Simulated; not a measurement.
# B4Fe2, PBE: a self-consistent calculation at fixed positions

Program: an electronic-structure code (development build), plane waves with its own PAW datasets. The cell is strained, with displaced atoms. It was generated, and needn't be a real material.

## Input

Lengths are in Å, energies in eV and positions fractional. Keys for the starting density, mixing and convergence are left out.

```yaml
crystal:
  lattice:
    - [3.114871, 0.009366, -0.007233]
    - [-1.556533, 2.691834, 3.09265]
    - [1.542115, -2.713402, 3.104156]
  atoms:
    - { symbol: B, position: [0.293546, 0.080372, 0.432517] }
    - { symbol: B, position: [0.358896, 0.592702, 0.920798] }
    - { symbol: B, position: [0.638495, 0.406671, 0.079354] }
    - { symbol: B, position: [0.664395, 0.922564, 0.578417] }
    - { symbol: Fe, position: [0.982752, 0.988858, 0.001134] }
    - { symbol: Fe, position: [0.004955, 0.480504, 0.502792] }
kpoints:
  mp_grid: { grid: [7, 5, 5], shift: [0.5, 0.0, 0.0] }
magnetization:
  spin_polarized: false
scf:
  occupations: { method: fermi_dirac }
  lower_state_search: "off"
hamiltonian:
  pseudopotentials: { kind: paw }
  xc: pbe
basis:
  ecutwfc: 420
```

## Result

- Free energy: -9583.7130 eV per cell, -1597.2855 eV per atom (its zero depends on the PAW datasets)
- Energy extrapolated to zero smearing: -9583.5922 eV per cell
- Valence electrons: 44
- k-points at the start of the run: 88
- Spin: not polarised

Electrons near each atom are the smooth valence density's integral over a sphere (radii in Å: B 1.15, Fe 1.40). The spheres may overlap, only waves up to 11 Å⁻¹ are summed, and the values aren't ionic charges.

| Atom | Electrons |
|---|---|
| B 1 | 3.18 |
| B 2 | 3.12 |
| B 3 | 3.11 |
| B 4 | 3.18 |
| Fe 5 | 15.89 |
| Fe 6 | 15.88 |

Long-wave Fourier components of the smooth valence density, as its integral over the cell times exp(-iG·r), in electrons:

| h k l | d, Å | Re | Im |
|---|---|---|---|
| 0 0 1 | 4.091 | -0.08 | 0.26 |
| 0 1 0 | 4.063 | 0.25 | -0.73 |
| 0 1 1 | 3.098 | 17.5 | 2.12 |
| 1 -1 0 | 2.788 | 0.68 | 2.16 |
| 1 0 1 | 2.778 | -0.71 | 1.63 |
| 0 1 -1 | 2.707 | 18.9 | 2.32 |
| 1 0 0 | 2.707 | 19.0 | 0.69 |
| 1 -1 1 | 2.693 | 19.2 | -1.66 |
| 1 -1 -1 | 2.046 | 18.0 | -0.71 |
| 0 0 2 | 2.046 | 18.4 | -0.46 |
| 1 -2 0 | 2.033 | 17.7 | -2.51 |
| 1 0 2 | 2.032 | 17.7 | 0.28 |
| 0 2 0 | 2.032 | 17.7 | 3.25 |
| 1 1 1 | 2.031 | 18.0 | 2.12 |

This state isn't known to be the ground state.
